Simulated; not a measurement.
# Br2OBe4, PBE: a self-consistent calculation at fixed positions

Program: an electronic-structure code (development build), plane waves with its own PAW datasets. The cell is a known structure type with other elements put in, at an estimated volume. It was generated, and needn't be a real material.

## Input

Lengths are in Å, energies in eV and positions fractional. Keys for the starting density, mixing and convergence are left out.

```yaml
crystal:
  lattice:
    - [0.0, 4.085198, 0.0]
    - [4.085198, 0.0, 0.0]
    - [2.042599, 2.042599, -6.472233]
  atoms:
    - { symbol: Br, position: [0.35614, 0.35614, 0.28772] }
    - { symbol: Br, position: [0.64386, 0.64386, 0.71228] }
    - { symbol: O, position: [0.0, 0.0, 0.0] }
    - { symbol: Be, position: [0.15489, 0.15489, 0.69022] }
    - { symbol: Be, position: [0.84511, 0.84511, 0.30978] }
    - { symbol: Be, position: [0.5, 0.0, 0.0] }
    - { symbol: Be, position: [0.0, 0.5, 0.0] }
kpoints:
  mp_grid: { grid: [5, 5, 3], shift: [0.0, 0.0, 0.0] }
magnetization:
  spin_polarized: false
scf:
  occupations: { method: gaussian, width: 0.0373 }
  lower_state_search: "off"
hamiltonian:
  pseudopotentials: { kind: paw }
  xc: pbe
basis:
  ecutwfc: 420
```

## Result

- Free energy: -6498.7778 eV per cell, -928.3968 eV per atom (its zero depends on the PAW datasets)
- Energy extrapolated to zero smearing: -6498.7760 eV per cell
- Valence electrons: 28
- k-points at the start of the run: 24
- Spin: not polarised

Electrons near each atom are the smooth valence density's integral over a sphere (radii in Å: Br 1.40, O 0.95, Be 1.31). The spheres may overlap, only waves up to 11 Å⁻¹ are summed, and the values aren't ionic charges.

| Atom | Electrons |
|---|---|
| Br 1 | 6.02 |
| Br 2 | 6.02 |
| O 3 | 5.59 |
| Be 4 | 1.42 |
| Be 5 | 1.42 |
| Be 6 | 1.49 |
| Be 7 | 1.49 |

Long-wave Fourier components of the smooth valence density, as its integral over the cell times exp(-iG·r), in electrons:

| h k l | d, Å | Re | Im |
|---|---|---|---|
| 0 0 1 | 6.472 | 4.69 | 0.00 |
| 0 1 0 | 3.896 | 0.92 | 0.00 |
| 0 1 1 | 3.896 | 0.92 | 0.00 |
| 1 0 0 | 3.896 | 0.92 | 0.00 |
| 1 0 1 | 3.896 | 0.92 | 0.00 |
| 0 0 2 | 3.236 | -0.72 | 0.00 |
| 0 1 2 | 2.966 | 8.49 | 0.00 |
| 0 1 -1 | 2.966 | 8.50 | 0.00 |
| 1 0 2 | 2.966 | 8.49 | 0.00 |
| 1 0 -1 | 2.966 | 8.50 | 0.00 |
| 1 1 1 | 2.889 | 9.54 | 0.00 |
| 1 -1 0 | 2.889 | 9.54 | 0.00 |
| 1 1 0 | 2.638 | 2.39 | 0.00 |
| 1 1 2 | 2.638 | 2.39 | 0.00 |

This state isn't known to be the ground state.
